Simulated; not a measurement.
# Sr2GaTaO6, Hartree-Fock: a self-consistent calculation at fixed positions

Program: an electronic-structure code (development build), plane waves with its own PAW datasets. The cell matches entry 2100516 of the Crystallography Open Database, at 0.977 times its volume per atom.

## Input

Lengths are in Å, energies in eV and positions fractional. Keys for the starting density, mixing and convergence are left out.

```yaml
crystal:
  lattice:
    - [0.0, 5.533038, 0.0]
    - [5.533038, 0.0, 0.0]
    - [2.766519, 2.766519, -3.917457]
  atoms:
    - { symbol: Sr, position: [0.75, 0.25, 0.5] }
    - { symbol: Sr, position: [0.25, 0.75, 0.5] }
    - { symbol: Ga, position: [0.0, 0.0, 0.0] }
    - { symbol: Ta, position: [0.5, 0.5, 0.0] }
    - { symbol: O, position: [0.2499, 0.2499, 0.5002] }
    - { symbol: O, position: [0.7501, 0.7501, 0.4998] }
    - { symbol: O, position: [0.2327, 0.2671, 0.0] }
    - { symbol: O, position: [0.2671, 0.7673, 0.0] }
    - { symbol: O, position: [0.7673, 0.7329, 0.0] }
    - { symbol: O, position: [0.7329, 0.2327, 0.0] }
kpoints:
  mp_grid: { grid: [2, 2, 3], shift: [0, 0, 0] }
magnetization:
  spin_polarized: false
scf:
  occupations: { method: fermi_dirac }
hamiltonian:
  pseudopotentials: { kind: paw }
  xc: hf
basis:
  ecutwfc: 420
```

## Result

The hybrid ran on the mesh above. Its free energy and density were then corrected to a 4×4×5 mesh, by adding the change that a PBE run showed between the two meshes.

- Free energy: -23927.5338 eV per cell, -2392.7534 eV per atom (its zero depends on the PAW datasets)
- Valence electrons: 82
- k-points at the start of the run: 8
- Spin: not polarised

Electrons near each atom are the smooth valence density's integral over a sphere (radii in Å: Sr 1.40, Ga 1.40, Ta 1.40, O 0.95). The spheres may overlap, only waves up to 11 Å⁻¹ are summed, and the values aren't ionic charges.

| Atom | Electrons |
|---|---|
| Sr 1 | 7.98 |
| Sr 2 | 7.98 |
| Ga 3 | 12.98 |
| Ta 4 | 11.87 |
| O 5 | 5.94 |
| O 6 | 5.94 |
| O 7 | 5.94 |
| O 8 | 5.94 |
| O 9 | 5.94 |
| O 10 | 5.94 |

Long-wave Fourier components of the smooth valence density, as the integral over the cell of the density times exp(-iG·r), in electrons:

| h k l | d, Å | Re | Im |
|---|---|---|---|
| 0 1 0 | 4.520 | 1.70 | 0.00 |
| 0 1 1 | 4.520 | 1.70 | 0.00 |
| 1 0 0 | 4.520 | 1.70 | 0.00 |
| 1 0 1 | 4.520 | 1.70 | 0.00 |
| 0 0 1 | 3.917 | 16.6 | 0.00 |
| 1 1 1 | 3.912 | 16.3 | 0.00 |
| 1 -1 0 | 3.912 | 16.3 | 0.00 |
| 1 1 0 | 2.768 | 13.6 | 0.00 |
| 1 1 2 | 2.768 | 13.6 | 0.00 |
| 1 -1 1 | 2.768 | 13.6 | 0.00 |
| 1 -1 -1 | 2.768 | 13.6 | 0.00 |
| 0 2 1 | 2.767 | 14.2 | 0.00 |
| 2 0 1 | 2.767 | 14.2 | 0.00 |
| 0 1 2 | 2.362 | 3.31 | 0.00 |

This state isn't known to be the ground state.
